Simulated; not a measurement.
# Rb2Sr2Sn2, r2SCAN: a self-consistent calculation at fixed positions

Program: an electronic-structure code (development build), plane waves with its own PAW datasets. The cell is a known structure type with other elements put in, then strained and with its atoms displaced. It was generated, and needn't be a real material.

## Input

Lengths are in Å, energies in eV and positions fractional. Keys for the starting density, mixing and convergence are left out.

```yaml
crystal:
  lattice:
    - [5.170224, 0.011582, 0.000516]
    - [-2.575081, 4.384031, -0.124577]
    - [0.001032, -0.287013, 10.17146]
  atoms:
    - { symbol: Rb, position: [0.336386, 0.668857, 0.250718] }
    - { symbol: Rb, position: [0.665375, 0.339464, 0.750377] }
    - { symbol: Sr, position: [0.987769, 0.005869, 0.0019] }
    - { symbol: Sr, position: [0.989386, 0.986213, 0.503432] }
    - { symbol: Sn, position: [0.325889, 0.666893, 0.750126] }
    - { symbol: Sn, position: [0.686794, 0.339491, 0.246395] }
kpoints:
  mp_grid: { grid: [4, 4, 2], shift: [0.0, 0.0, 0.5] }
magnetization:
  spin_polarized: false
scf:
  occupations: { method: fermi_dirac }
  lower_state_search: "off"
hamiltonian:
  pseudopotentials: { kind: paw }
  xc: r2scan
basis:
  ecutwfc: 500
```

## Result

- Free energy: -25741.8864 eV per cell, -4290.3144 eV per atom (its zero depends on the PAW datasets)
- Energy extrapolated to zero smearing: -25741.8124 eV per cell
- Valence electrons: 66
- k-points at the start of the run: 16
- Spin: not polarised

Electrons near each atom are the smooth valence density's integral over a sphere (radii in Å: Rb 1.40, Sr 1.40, Sn 1.40). The spheres may overlap, only waves up to 11 Å⁻¹ are summed, and the values aren't ionic charges.

| Atom | Electrons |
|---|---|
| Rb 1 | 7.62 |
| Rb 2 | 7.62 |
| Sr 3 | 7.94 |
| Sr 4 | 7.93 |
| Sn 5 | 12.30 |
| Sn 6 | 12.30 |

Long-wave Fourier components of the smooth valence density, as its integral over the cell times exp(-iG·r), in electrons:

| h k l | d, Å | Re | Im |
|---|---|---|---|
| 0 0 1 | 10.159 | 0.30 | 0.09 |
| 0 0 2 | 5.080 | -22.0 | -0.89 |
| 1 0 0 | 4.463 | -2.14 | 1.35 |
| 1 -1 0 | 4.445 | -4.65 | 0.75 |
| 0 1 0 | 4.385 | -4.12 | 0.70 |
| 1 0 -1 | 4.129 | -9.13 | 0.94 |
| 1 -1 1 | 4.116 | -7.39 | 1.20 |
| 0 1 -1 | 4.111 | 7.94 | -1.15 |
| 1 0 1 | 4.044 | 8.84 | -0.33 |
| 1 -1 -1 | 4.029 | 6.96 | 0.00 |
| 0 1 1 | 3.945 | -7.91 | -0.80 |
| 0 1 -2 | 3.416 | 25.0 | 0.12 |
| 1 0 -2 | 3.401 | 22.4 | 0.65 |
| 1 -1 2 | 3.394 | 24.5 | 0.21 |

This state isn't known to be the ground state.
